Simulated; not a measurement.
# Ta2S6Ag2Se, PBE: a self-consistent calculation at fixed positions

Program: an electronic-structure code (development build), plane waves with its own PAW datasets. The cell is a crystal's, with a point defect. It was generated, and needn't be a real material.

## Input

Lengths are in Å, energies in eV and positions fractional. Keys for the starting density, mixing and convergence are left out.

```yaml
crystal:
  lattice:
    - [3.514868, -0.001681, 0.055236]
    - [1.760934, -7.183946, -0.055157]
    - [-0.126796, -0.091231, -8.149303]
  atoms:
    - { symbol: Ta, position: [0.294537, 0.479174, 0.728478] }
    - { symbol: Ta, position: [0.742253, 0.55765, 0.248166] }
    - { symbol: S, position: [0.878163, 0.217257, 0.78185] }
    - { symbol: S, position: [0.035962, 0.790445, 0.225515] }
    - { symbol: Ag, position: [0.990853, 0.988123, 0.517043] }
    - { symbol: Ag, position: [0.96931, 0.987254, 0.992781] }
    - { symbol: S, position: [0.64342, 0.650302, 0.56866] }
    - { symbol: S, position: [0.341833, 0.326422, 0.069736] }
    - { symbol: S, position: [0.322654, 0.370337, 0.419341] }
    - { symbol: S, position: [0.65957, 0.674279, 0.936953] }
    - { symbol: Se, position: [0.649342, 0.906573, 0.775165] }
kpoints:
  mp_grid: { grid: [5, 3, 3], shift: [0.0, 0.5, 0.5] }
magnetization:
  spin_polarized: false
scf:
  occupations: { method: fermi_dirac }
hamiltonian:
  pseudopotentials: { kind: paw }
  xc: pbe
total_charge: -2
basis:
  ecutwfc: 420
```

## Result

- Free energy: -45903.8058 eV per cell, -4173.0733 eV per atom (its zero depends on the PAW datasets)
- Energy extrapolated to zero smearing: -45903.7177 eV per cell
- Valence electrons: 118
- k-points at the start of the run: 23
- Spin: not polarised

Electrons near each atom are the smooth valence density's integral over a sphere (radii in Å: Ta 1.40, S 1.32, Ag 1.40, Se 1.40). The spheres may overlap, only waves up to 11 Å⁻¹ are summed, and the values aren't ionic charges.

| Atom | Electrons |
|---|---|
| Ta 1 | 11.21 |
| Ta 2 | 11.33 |
| S 3 | 5.57 |
| S 4 | 5.73 |
| Ag 5 | 18.05 |
| Ag 6 | 18.53 |
| S 7 | 5.62 |
| S 8 | 5.27 |
| S 9 | 5.44 |
| S 10 | 5.64 |
| Se 11 | 15.68 |

Long-wave Fourier components of the smooth valence density, as its integral over the cell times exp(-iG·r), in electrons:

| h k l | d, Å | Re | Im |
|---|---|---|---|
| 0 0 1 | 8.145 | 3.12 | 16.8 |
| 0 1 0 | 7.182 | 16.4 | 13.7 |
| 0 1 1 | 5.449 | 4.32 | 14.8 |
| 0 1 -1 | 5.327 | 5.38 | -12.9 |
| 0 0 2 | 4.072 | 2.99 | 0.03 |
| 0 2 0 | 3.591 | 34.7 | 12.8 |
| 0 1 2 | 3.578 | 26.7 | -2.08 |
| 0 1 -2 | 3.508 | 26.7 | -8.59 |
| 1 1 0 | 3.414 | 13.6 | 10.9 |
| 1 0 0 | 3.412 | 16.4 | 14.3 |
| 0 2 1 | 3.314 | -13.5 | 9.16 |
| 0 2 -1 | 3.259 | 6.88 | -6.17 |
| 1 0 -1 | 3.188 | 2.06 | 11.7 |
| 1 1 -1 | 3.177 | 6.39 | 5.59 |

This state isn't known to be the ground state.
